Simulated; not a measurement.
# YRu2Ge2, LDA: a self-consistent calculation at fixed positions

Program: an electronic-structure code (development build), plane waves with its own PAW datasets. The cell is strained, with displaced atoms. It was generated, and needn't be a real material.

## Input

Lengths are in Å, energies in eV and positions fractional. Keys for the starting density, mixing and convergence are left out.

```yaml
crystal:
  lattice:
    - [0.006794, 4.236541, -0.040761]
    - [4.198759, 0.006794, 0.021038]
    - [2.078285, 2.169119, -4.860779]
  atoms:
    - { symbol: "Y", position: [0.02526, 0.97063, 0.002373] }
    - { symbol: Ru, position: [0.751329, 0.260686, 0.483047], spin: 2, spin_axis: [0.57025, 0.52371, 0.63289] }
    - { symbol: Ru, position: [0.255778, 0.770318, 0.482247], spin: 2, spin_axis: [0.89061, -0.44343, 0.10095] }
    - { symbol: Ge, position: [0.35125, 0.373442, 0.26371] }
    - { symbol: Ge, position: [0.618174, 0.647356, 0.728681] }
kpoints:
  mp_grid: { grid: [5, 5, 4], shift: [0.0, 0.0, 0.0] }
magnetization:
  noncollinear: true
  spin_orbit: false
scf:
  occupations: { method: fermi_dirac }
hamiltonian:
  pseudopotentials: { kind: paw }
  xc: lda
basis:
  ecutwfc: 420
```

## Result

- Free energy: -23696.7689 eV per cell, -4739.3538 eV per atom (its zero depends on the PAW datasets)
- Energy extrapolated to zero smearing: -23696.7303 eV per cell
- Valence electrons: 71
- k-points at the start of the run: 51
- Spin: spinor wavefunctions, with every site's spin moment under 0.01 μB

Electrons near each atom are the smooth valence density's integral over a sphere (radii in Å: Y 1.40, Ru 1.40, Ge 1.40). The spheres may overlap, only waves up to 11 Å⁻¹ are summed, and the values aren't ionic charges.

| Atom | Electrons |
|---|---|
| Y 1 | 8.85 |
| Ru 2 | 15.51 |
| Ru 3 | 15.49 |
| Ge 4 | 13.78 |
| Ge 5 | 13.59 |

Long-wave Fourier components of the smooth valence density, as its integral over the cell times exp(-iG·r), in electrons:

| h k l | d, Å | Re | Im |
|---|---|---|---|
| 0 0 1 | 4.850 | -20.8 | -3.05 |
| 1 0 1 | 3.910 | -7.63 | -2.93 |
| 0 1 0 | 3.867 | -6.96 | 2.12 |
| 1 0 0 | 3.855 | -8.30 | -2.47 |
| 0 1 1 | 3.839 | -8.99 | 1.75 |
| 1 1 1 | 2.987 | 5.20 | 1.33 |
| 1 -1 0 | 2.977 | 4.70 | -0.10 |
| 1 0 2 | 2.595 | 18.4 | 1.23 |
| 0 1 -1 | 2.574 | 18.2 | -0.33 |
| 1 -1 1 | 2.561 | 17.8 | 1.07 |
| 1 1 2 | 2.551 | 18.8 | 1.45 |
| 0 1 2 | 2.549 | 18.6 | 0.45 |
| 1 0 -1 | 2.546 | 18.6 | 0.39 |
| 1 1 0 | 2.536 | 18.0 | -1.91 |

This state isn't known to be the ground state.
